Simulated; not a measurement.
# SnLuPd2, r2SCAN: a self-consistent calculation at fixed positions

Program: an electronic-structure code (development build), plane waves with its own PAW datasets. The cell is strained, with displaced atoms. It was generated, and needn't be a real material.

## Input

Lengths are in Å, energies in eV and positions fractional. Keys for the starting density, mixing and convergence are left out.

```yaml
crystal:
  lattice:
    - [-0.026155, 3.426945, 3.311087]
    - [3.391908, -0.070514, 3.355446]
    - [3.300356, 3.379752, 0.021039]
  atoms:
    - { symbol: Sn, position: [0.497607, 0.497382, 0.499546] }
    - { symbol: Lu, position: [0.979028, 0.019099, 0.02198] }
    - { symbol: Pd, position: [0.239783, 0.224523, 0.248841] }
    - { symbol: Pd, position: [0.741015, 0.777427, 0.731416] }
kpoints:
  mp_grid: { grid: [5, 5, 5], shift: [0.0, 0.0, 0.5] }
magnetization:
  spin_polarized: false
scf:
  occupations: { method: fermi_dirac }
  lower_state_search: "off"
hamiltonian:
  pseudopotentials: { kind: paw }
  xc: r2scan
basis:
  ecutwfc: 500
```

## Result

- Free energy: -34757.2441 eV per cell, -8689.3110 eV per atom (its zero depends on the PAW datasets)
- Energy extrapolated to zero smearing: -34757.2171 eV per cell
- Valence electrons: 75
- k-points at the start of the run: 63
- Spin: not polarised

Electrons near each atom are the smooth valence density's integral over a sphere (radii in Å: Sn 1.40, Lu 1.40, Pd 1.40). The spheres may overlap, only waves up to 11 Å⁻¹ are summed, and the values aren't ionic charges.

| Atom | Electrons |
|---|---|
| Sn 1 | 12.29 |
| Lu 2 | 22.93 |
| Pd 3 | 17.37 |
| Pd 4 | 17.36 |

Long-wave Fourier components of the smooth valence density, as its integral over the cell times exp(-iG·r), in electrons:

| h k l | d, Å | Re | Im |
|---|---|---|---|
| 0 1 0 | 3.973 | 14.2 | -2.56 |
| 1 0 0 | 3.903 | 9.59 | 2.43 |
| 1 1 1 | 3.866 | 6.32 | -3.18 |
| 0 0 1 | 3.833 | 7.92 | -2.80 |
| 1 0 1 | 3.437 | 2.01 | -3.12 |
| 0 1 1 | 3.357 | 1.37 | -5.93 |
| 1 1 0 | 3.322 | 2.19 | -0.86 |
| 1 -1 0 | 2.444 | 40.1 | 4.99 |
| 0 1 -1 | 2.396 | 39.5 | -0.91 |
| 1 2 1 | 2.385 | 38.5 | -1.27 |
| 2 1 1 | 2.381 | 39.3 | 3.67 |
| 1 1 2 | 2.361 | 38.6 | -0.27 |
| 1 0 -1 | 2.339 | 38.5 | 3.89 |
| 1 -1 1 | 2.089 | 4.18 | 1.03 |

This state isn't known to be the ground state.
